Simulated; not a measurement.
# Ag4Ti4, PBE: a self-consistent calculation at fixed positions

Program: an electronic-structure code (development build), plane waves with its own PAW datasets. The cell is strained, with displaced atoms. It was generated, and needn't be a real material.

## Input

Lengths are in Å, energies in eV and positions fractional. Keys for the starting density, mixing and convergence are left out.

```yaml
crystal:
  lattice:
    - [5.968339, -0.021491, 0.003019]
    - [-0.021491, 5.937665, 0.014238]
    - [0.002121, 0.010001, 4.173922]
  atoms:
    - { symbol: Ag, position: [0.996419, 0.999015, 0.992286] }
    - { symbol: Ag, position: [0.995436, 0.502011, 0.016447] }
    - { symbol: Ag, position: [0.498157, 0.99146, 0.9987] }
    - { symbol: Ag, position: [0.509315, 0.501784, 0.001218] }
    - { symbol: Ti, position: [0.249769, 0.253032, 0.486819] }
    - { symbol: Ti, position: [0.24218, 0.752579, 0.497784] }
    - { symbol: Ti, position: [0.745862, 0.25443, 0.504915] }
    - { symbol: Ti, position: [0.743732, 0.749931, 0.500652] }
kpoints:
  mp_grid: { grid: [3, 3, 4], shift: [0.5, 0.5, 0.0] }
magnetization:
  spin_polarized: false
scf:
  occupations: { method: fermi_dirac }
  lower_state_search: "off"
hamiltonian:
  pseudopotentials: { kind: paw }
  xc: pbe
basis:
  ecutwfc: 420
```

## Result

- Free energy: -40359.9450 eV per cell, -5044.9931 eV per atom (its zero depends on the PAW datasets)
- Energy extrapolated to zero smearing: -40359.6858 eV per cell
- Valence electrons: 124
- k-points at the start of the run: 19
- Spin: not polarised

Electrons near each atom are the smooth valence density's integral over a sphere (radii in Å: Ag 1.40, Ti 1.40). The spheres may overlap, only waves up to 11 Å⁻¹ are summed, and the values aren't ionic charges.

| Atom | Electrons |
|---|---|
| Ag 1 | 18.16 |
| Ag 2 | 18.17 |
| Ag 3 | 18.16 |
| Ag 4 | 18.17 |
| Ti 5 | 10.66 |
| Ti 6 | 10.67 |
| Ti 7 | 10.67 |
| Ti 8 | 10.69 |

Long-wave Fourier components of the smooth valence density, as its integral over the cell times exp(-iG·r), in electrons:

| h k l | d, Å | Re | Im |
|---|---|---|---|
| 1 0 0 | 5.968 | -0.14 | 1.67 |
| 0 1 0 | 5.938 | -0.35 | 1.43 |
| 1 -1 0 | 4.225 | 0.03 | -1.01 |
| 1 1 0 | 4.194 | -0.01 | -1.79 |
| 0 0 1 | 4.174 | 24.6 | -1.39 |
| 0 1 1 | 3.422 | -0.04 | 3.43 |
| 1 0 1 | 3.422 | -0.98 | 0.54 |
| 1 0 -1 | 3.419 | 1.07 | 2.09 |
| 0 1 -1 | 3.407 | 0.62 | -1.20 |
| 2 0 0 | 2.984 | 21.6 | -1.56 |
| 1 -1 -1 | 2.973 | 0.12 | -0.96 |
| 0 2 0 | 2.969 | 21.5 | 1.80 |
| 1 -1 1 | 2.965 | 0.00 | 1.08 |
| 1 1 1 | 2.965 | 0.00 | 0.81 |

This state isn't known to be the ground state.
